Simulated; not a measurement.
# Mn2Ba2Ge2, PBE: a self-consistent calculation at fixed positions

Program: an electronic-structure code (development build), plane waves with its own PAW datasets. The cell matches entry 9008362 of the Crystallography Open Database, at 1.041 times its volume per atom.

## Input

Lengths are in Å, energies in eV and positions fractional. Keys for the starting density, mixing and convergence are left out.

```yaml
crystal:
  lattice:
    - [4.560902, 0.0, 0.0]
    - [0.0, 4.560902, 0.0]
    - [0.0, 0.0, 8.027187]
  atoms:
    - { symbol: Mn, position: [0.0, 0.0, 0.0] }
    - { symbol: Mn, position: [0.5, 0.5, 0.0] }
    - { symbol: Ba, position: [0.5, 0.0, 0.668] }
    - { symbol: Ba, position: [0.0, 0.5, 0.332] }
    - { symbol: Ge, position: [0.5, 0.0, 0.1905] }
    - { symbol: Ge, position: [0.0, 0.5, 0.8095] }
kpoints:
  mp_grid: { grid: [4, 4, 3], shift: [0.0, 0.0, 0.0] }
magnetization:
  spin_polarized: false
scf:
  occupations: { method: fermi_dirac }
  lower_state_search: "off"
hamiltonian:
  pseudopotentials: { kind: paw }
  xc: pbe
basis:
  ecutwfc: 420
```

## Result

- Free energy: -28285.5982 eV per cell, -4714.2664 eV per atom (its zero depends on the PAW datasets)
- Energy extrapolated to zero smearing: -28285.3893 eV per cell
- Valence electrons: 78
- k-points at the start of the run: 12
- Spin: not polarised

Electrons near each atom are the smooth valence density's integral over a sphere (radii in Å: Mn 1.40, Ba 1.40, Ge 1.40). The spheres may overlap, only waves up to 11 Å⁻¹ are summed, and the values aren't ionic charges.

| Atom | Electrons |
|---|---|
| Mn 1 | 14.08 |
| Mn 2 | 14.08 |
| Ba 3 | 7.38 |
| Ba 4 | 7.38 |
| Ge 5 | 12.83 |
| Ge 6 | 12.83 |

Long-wave Fourier components of the smooth valence density, as its integral over the cell times exp(-iG·r), in electrons:

| h k l | d, Å | Re | Im |
|---|---|---|---|
| 0 0 1 | 8.027 | 29.9 | 0.00 |
| 0 0 2 | 4.014 | 2.02 | 0.00 |
| 0 1 1 | 3.966 | 0.00 | -11.8 |
| 0 1 -1 | 3.966 | 0.00 | 11.8 |
| 1 0 1 | 3.966 | 0.00 | 11.8 |
| 1 0 -1 | 3.966 | 0.00 | -11.8 |
| 1 1 0 | 3.225 | -6.32 | 0.00 |
| 1 -1 0 | 3.225 | -6.32 | 0.00 |
| 0 1 2 | 3.013 | 0.00 | -19.0 |
| 0 1 -2 | 3.013 | 0.00 | 19.0 |
| 1 0 2 | 3.013 | 0.00 | 19.0 |
| 1 0 -2 | 3.013 | 0.00 | -19.0 |
| 1 1 1 | 2.993 | 17.1 | 0.00 |
| 1 1 -1 | 2.993 | 17.1 | 0.00 |

This state isn't known to be the ground state.
